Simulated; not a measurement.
# Ni6Hg2, revPBE: a self-consistent calculation at fixed positions

Program: an electronic-structure code (development build), plane waves with its own PAW datasets. The cell is a known structure type with other elements put in, at an estimated volume. It was generated, and needn't be a real material.

## Input

Lengths are in Å, energies in eV and positions fractional. Keys for the starting density, mixing and convergence are left out.

```yaml
crystal:
  lattice:
    - [0.0, 0.0, 5.923857]
    - [4.769889, -3.377638, 2.961929]
    - [4.769889, 3.377638, -2.961929]
  atoms:
    - { symbol: Ni, position: [0.5, 0.0, 0.5] }
    - { symbol: Ni, position: [0.0, 0.0, 0.5] }
    - { symbol: Ni, position: [0.5, 0.5, 0.0] }
    - { symbol: Ni, position: [0.0, 0.5, 0.0] }
    - { symbol: Hg, position: [0.5, 0.0, 0.0] }
    - { symbol: Ni, position: [0.5, 0.5, 0.5] }
    - { symbol: Ni, position: [0.0, 0.5, 0.5] }
    - { symbol: Hg, position: [0.0, 0.0, 0.0] }
kpoints:
  mp_grid: { grid: [4, 3, 3], shift: [0.0, 0.0, 0.0] }
magnetization:
  spin_polarized: false
scf:
  occupations: { method: fermi_dirac }
  lower_state_search: "off"
hamiltonian:
  pseudopotentials: { kind: paw }
  xc: revpbe
basis:
  ecutwfc: 420
```

## Result

- Free energy: -62696.9686 eV per cell, -7837.1211 eV per atom (its zero depends on the PAW datasets)
- Energy extrapolated to zero smearing: -62696.5687 eV per cell
- Valence electrons: 148
- k-points at the start of the run: 14
- Spin: not polarised

Electrons near each atom are the smooth valence density's integral over a sphere (radii in Å: Ni 1.38, Hg 1.40). The spheres may overlap, only waves up to 11 Å⁻¹ are summed, and the values aren't ionic charges.

| Atom | Electrons |
|---|---|
| Ni 1 | 16.89 |
| Ni 2 | 16.89 |
| Ni 3 | 16.89 |
| Ni 4 | 16.89 |
| Hg 5 | 18.44 |
| Ni 6 | 16.88 |
| Ni 7 | 16.88 |
| Hg 8 | 18.44 |

Long-wave Fourier components of the smooth valence density, as its integral over the cell times exp(-iG·r), in electrons:

| h k l | d, Å | Re | Im |
|---|---|---|---|
| 0 0 1 | 5.513 | 1.51 | 0.00 |
| 0 1 0 | 5.513 | 1.51 | 0.00 |
| 0 1 1 | 4.770 | 0.85 | 0.00 |
| 0 1 -1 | 3.378 | -1.25 | 0.00 |
| 2 1 -1 | 2.962 | -2.21 | 0.00 |
| 0 1 2 | 2.877 | -2.46 | 0.00 |
| 0 2 1 | 2.877 | -2.46 | 0.00 |
| 0 0 2 | 2.756 | 101 | 0.00 |
| 0 2 0 | 2.756 | 101 | 0.00 |
| 2 0 -1 | 2.609 | -3.27 | 0.00 |
| 2 1 0 | 2.609 | -3.27 | 0.00 |
| 2 2 -1 | 2.609 | -3.27 | 0.00 |
| 2 1 -2 | 2.609 | -3.27 | 0.00 |
| 2 0 -2 | 2.516 | 95.1 | 0.00 |

This state isn't known to be the ground state.
